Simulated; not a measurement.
# KAuF6, r2SCAN with spin-orbit coupling: a self-consistent calculation at fixed positions

Program: an electronic-structure code (development build), plane waves with its own PAW datasets. The cell matches entry 1510146 of the Crystallography Open Database, at 1.029 times its volume per atom.

## Input

Lengths are in Å, energies in eV and positions fractional. Keys for the starting density, mixing and convergence are left out.

```yaml
crystal:
  lattice:
    - [3.784073, 2.184737, 2.461798]
    - [-3.784073, 2.184737, 2.461798]
    - [0.0, -4.369473, 2.461798]
  atoms:
    - { symbol: K, position: [0.5, 0.5001, 0.5] }
    - { symbol: Au, position: [0.0, 0.0, 0.0] }
    - { symbol: F, position: [0.2787, 0.2787, 0.9493] }
    - { symbol: F, position: [0.9493, 0.2787, 0.2787] }
    - { symbol: F, position: [0.2787, 0.9493, 0.2787] }
    - { symbol: F, position: [0.0507, 0.7213, 0.7213] }
    - { symbol: F, position: [0.7213, 0.7213, 0.0507] }
    - { symbol: F, position: [0.7213, 0.0507, 0.7213] }
kpoints:
  mp_grid: { grid: [4, 4, 4], shift: [0.0, 0.0, 0.0] }
magnetization:
  noncollinear: true
  spin_orbit: true
scf:
  occupations: { method: fermi_dirac }
hamiltonian:
  pseudopotentials: { kind: paw_fr }
  xc: r2scan
basis:
  ecutwfc: 500
```

## Result

- Free energy: -19535.0243 eV per cell, -2441.8780 eV per atom (its zero depends on the PAW datasets)
- Energy extrapolated to zero smearing: -19535.0243 eV per cell
- Valence electrons: 70
- k-points at the start of the run: 24
- Spin: spinor wavefunctions, with every site's spin moment under 0.01 μB

Electrons near each atom are the smooth valence density's integral over a sphere (radii in Å: K 1.40, Au 1.40, F 0.96). The spheres may overlap, only waves up to 11 Å⁻¹ are summed, and the values aren't ionic charges.

| Atom | Electrons |
|---|---|
| K 1 | 7.80 |
| Au 2 | 18.73 |
| F 3 | 6.70 |
| F 4 | 6.70 |
| F 5 | 6.70 |
| F 6 | 6.70 |
| F 7 | 6.70 |
| F 8 | 6.70 |

Long-wave Fourier components of the smooth valence density, as the integral over the cell of the density times exp(-iG·r), in electrons:

| h k l | d, Å | Re | Im |
|---|---|---|---|
| 0 0 1 | 4.902 | 15.8 | 0.00 |
| 1 0 0 | 4.902 | 15.8 | 0.00 |
| 0 1 0 | 4.902 | 15.8 | 0.00 |
| 1 0 -1 | 3.784 | 19.8 | 0.00 |
| 1 -1 0 | 3.784 | 19.8 | 0.00 |
| 0 1 -1 | 3.784 | 19.8 | 0.00 |
| 0 1 1 | 3.217 | 9.84 | 0.00 |
| 1 1 0 | 3.217 | 9.84 | 0.00 |
| 1 0 1 | 3.217 | 9.84 | 0.00 |
| 1 -1 -1 | 2.995 | 18.3 | 0.00 |
| 1 1 -1 | 2.995 | 18.3 | 0.00 |
| 1 -1 1 | 2.995 | 18.3 | 0.00 |
| 1 1 1 | 2.462 | -23.6 | 0.00 |
| 0 0 2 | 2.451 | 3.02 | 0.00 |

This state isn't known to be the ground state.
